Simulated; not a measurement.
# SrPt3Al2, HSE06: a self-consistent calculation at fixed positions

Program: an electronic-structure code (development build), plane waves with its own PAW datasets. The cell is strained, with displaced atoms. It was generated, and needn't be a real material.

## Input

Lengths are in Å, energies in eV and positions fractional. Keys for the starting density, mixing and convergence are left out.

```yaml
crystal:
  lattice:
    - [5.678616, 0.024203, -0.042101]
    - [-2.818348, 4.847449, 0.023537]
    - [-0.028949, 0.001974, 3.890001]
  atoms:
    - { symbol: Sr, position: [0.996808, 0.000112, 0.003567] }
    - { symbol: Pt, position: [0.495149, 0.989652, 0.473251] }
    - { symbol: Pt, position: [0.482002, 0.491908, 0.495696] }
    - { symbol: Pt, position: [0.001083, 0.500944, 0.515194] }
    - { symbol: Al, position: [0.658838, 0.324742, 0.011564] }
    - { symbol: Al, position: [0.330668, 0.681281, 0.978325] }
kpoints:
  mp_grid: { grid: [2, 2, 3], shift: [0, 0, 0] }
magnetization:
  spin_polarized: false
scf:
  occupations: { method: fermi_dirac }
hamiltonian:
  pseudopotentials: { kind: paw }
  xc: hse06
basis:
  ecutwfc: 420
```

## Result

The hybrid ran on the mesh above. Its free energy and density were then corrected to a 4×4×5 mesh, by adding the change that a PBE run showed between the two meshes.

- Free energy: -42204.5788 eV per cell, -7034.0965 eV per atom (its zero depends on the PAW datasets)
- Valence electrons: 70
- k-points at the start of the run: 8
- Spin: not polarised

Electrons near each atom are the smooth valence density's integral over a sphere (radii in Å: Sr 1.40, Pt 1.40, Al 1.40). The spheres may overlap, only waves up to 11 Å⁻¹ are summed, and the values aren't ionic charges.

| Atom | Electrons |
|---|---|
| Sr 1 | 8.06 |
| Pt 2 | 17.26 |
| Pt 3 | 17.17 |
| Pt 4 | 17.19 |
| Al 5 | 2.52 |
| Al 6 | 2.68 |

Long-wave Fourier components of the smooth valence density, as its integral over the cell times exp(-iG·r), in electrons:

| h k l | d, Å | Re | Im |
|---|---|---|---|
| 1 0 0 | 4.921 | -9.29 | -2.15 |
| 1 -1 0 | 4.884 | -9.49 | 1.50 |
| 0 1 0 | 4.859 | -9.12 | 0.32 |
| 0 0 1 | 3.890 | -31.2 | -1.38 |
| 1 0 -1 | 3.070 | 15.0 | -1.40 |
| 1 -1 -1 | 3.063 | 15.0 | -1.37 |
| 0 1 1 | 3.038 | 15.3 | -2.97 |
| 0 1 -1 | 3.035 | 15.3 | 2.55 |
| 1 0 1 | 3.033 | 15.0 | 4.83 |
| 1 -1 1 | 3.023 | 14.8 | -0.63 |
| 2 -1 0 | 2.839 | -5.25 | -1.52 |
| 1 1 0 | 2.824 | -5.47 | 0.91 |
| 1 -2 0 | 2.804 | -5.34 | 1.11 |
| 2 0 0 | 2.461 | 29.3 | 2.51 |

This state isn't known to be the ground state.
